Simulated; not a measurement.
# O9Pd3Sr6, PBE: a self-consistent calculation at fixed positions

Program: an electronic-structure code (development build), plane waves with its own PAW datasets. The cell is a slab in vacuum. It was generated, and needn't be a real material.

## Input

Lengths are in Å, energies in eV and positions fractional. Keys for the starting density, mixing and convergence are left out.

```yaml
crystal:
  lattice:
    - [3.869379, 0.0, 0.0]
    - [-1.911373, 6.849863, 0.0]
    - [0.0, 0.0, 26.47265188]
  atoms:
    - { symbol: O, position: [0.424228, 0.978353, 0.33783325] }
    - { symbol: O, position: [0.352677, 0.826983, 0.4766164] }
    - { symbol: O, position: [0.287263, 0.669689, 0.59813457] }
    - { symbol: Pd, position: [0.023743, 0.983756, 0.34076209], spin: 1.0 }
    - { symbol: Pd, position: [0.900045, 0.816888, 0.47012221], spin: 1.0 }
    - { symbol: Pd, position: [0.830073, 0.680073, 0.59729485], spin: 1.0 }
    - { symbol: O, position: [0.801585, 0.66544, 0.32108608] }
    - { symbol: O, position: [0.797182, 0.529847, 0.45068926] }
    - { symbol: O, position: [0.646296, 0.39293, 0.57397059] }
    - { symbol: O, position: [0.102822, 0.277988, 0.3555445] }
    - { symbol: O, position: [0.043911, 0.107736, 0.49639727] }
    - { symbol: O, position: [0.010731, 0.984833, 0.61728789] }
    - { symbol: Sr, position: [0.610151, 0.194339, 0.42309407] }
    - { symbol: Sr, position: [0.497468, 0.001743, 0.56630909] }
    - { symbol: Sr, position: [0.427245, 0.890851, 0.67891392] }
    - { symbol: Sr, position: [0.246387, 0.578388, 0.39039393] }
    - { symbol: Sr, position: [0.180656, 0.463366, 0.51265508] }
    - { symbol: Sr, position: [0.156131, 0.339118, 0.64226232] }
kpoints:
  mp_grid: { grid: [5, 3, 1], shift: [0.0, 0.5, 0.0] }
magnetization:
  spin_polarized: true
scf:
  occupations: { method: fermi_dirac }
hamiltonian:
  pseudopotentials: { kind: paw }
  xc: pbe
efield:
  axis: 3
  dipole_correction: true
basis:
  ecutwfc: 420
```

## Result

- Free energy: -47291.5861 eV per cell, -2627.3103 eV per atom (its zero depends on the PAW datasets)
- Energy extrapolated to zero smearing: -47291.4827 eV per cell
- Valence electrons: 168
- k-points at the start of the run: 8
- Spin: collinear
- Total spin moment of the cell: about 1.7 μB

Electrons near each atom are the smooth valence density's integral over a sphere (radii in Å: O 0.95, Pd 1.40, Sr 1.40). The spheres may overlap, only waves up to 11 Å⁻¹ are summed, and the values aren't ionic charges. The spin moments are the program's own, from other spheres that don't overlap.

| Atom | Electrons | Spin moment, μB |
|---|---|---|
| O 1 | 5.93 | 0.35 |
| O 2 | 5.79 | 0.00 |
| O 3 | 5.83 | 0.00 |
| Pd 4 | 18.25 | 0.36 |
| Pd 5 | 17.94 | 0.00 |
| Pd 6 | 17.93 | 0.00 |
| O 7 | 5.34 | 0.58 |
| O 8 | 5.71 | 0.00 |
| O 9 | 5.61 | 0.00 |
| O 10 | 5.56 | 0.08 |
| O 11 | 5.58 | 0.00 |
| O 12 | 5.68 | 0.00 |
| Sr 13 | 8.11 | 0.00 |
| Sr 14 | 8.25 | 0.00 |
| Sr 15 | 8.06 | 0.00 |
| Sr 16 | 8.20 | 0.00 |
| Sr 17 | 8.19 | 0.00 |
| Sr 18 | 8.08 | 0.00 |

Long-wave Fourier components of the smooth valence density, as its integral over the cell times exp(-iG·r), in electrons:

| h k l | d, Å | Re | Im |
|---|---|---|---|
| 0 0 1 | 26.473 | -129 | -5.58 |
| 0 0 2 | 13.236 | 44.6 | 2.62 |
| 0 0 3 | 8.824 | 21.2 | 8.00 |
| 0 1 0 | 6.850 | 15.1 | 28.3 |
| 0 1 1 | 6.631 | -11.2 | -32.8 |
| 0 1 -1 | 6.631 | -2.33 | -12.1 |
| 0 0 4 | 6.618 | -32.7 | -14.3 |
| 0 1 2 | 6.083 | -1.00 | 23.6 |
| 0 1 -2 | 6.083 | -16.4 | -2.65 |
| 0 1 3 | 5.411 | 5.39 | -8.95 |
| 0 1 -3 | 5.411 | 20.7 | 3.92 |
| 0 0 5 | 5.295 | 6.23 | 3.98 |
| 0 1 4 | 4.760 | 2.41 | -2.20 |
| 0 1 -4 | 4.760 | -1.71 | 5.38 |

This state isn't known to be the ground state.
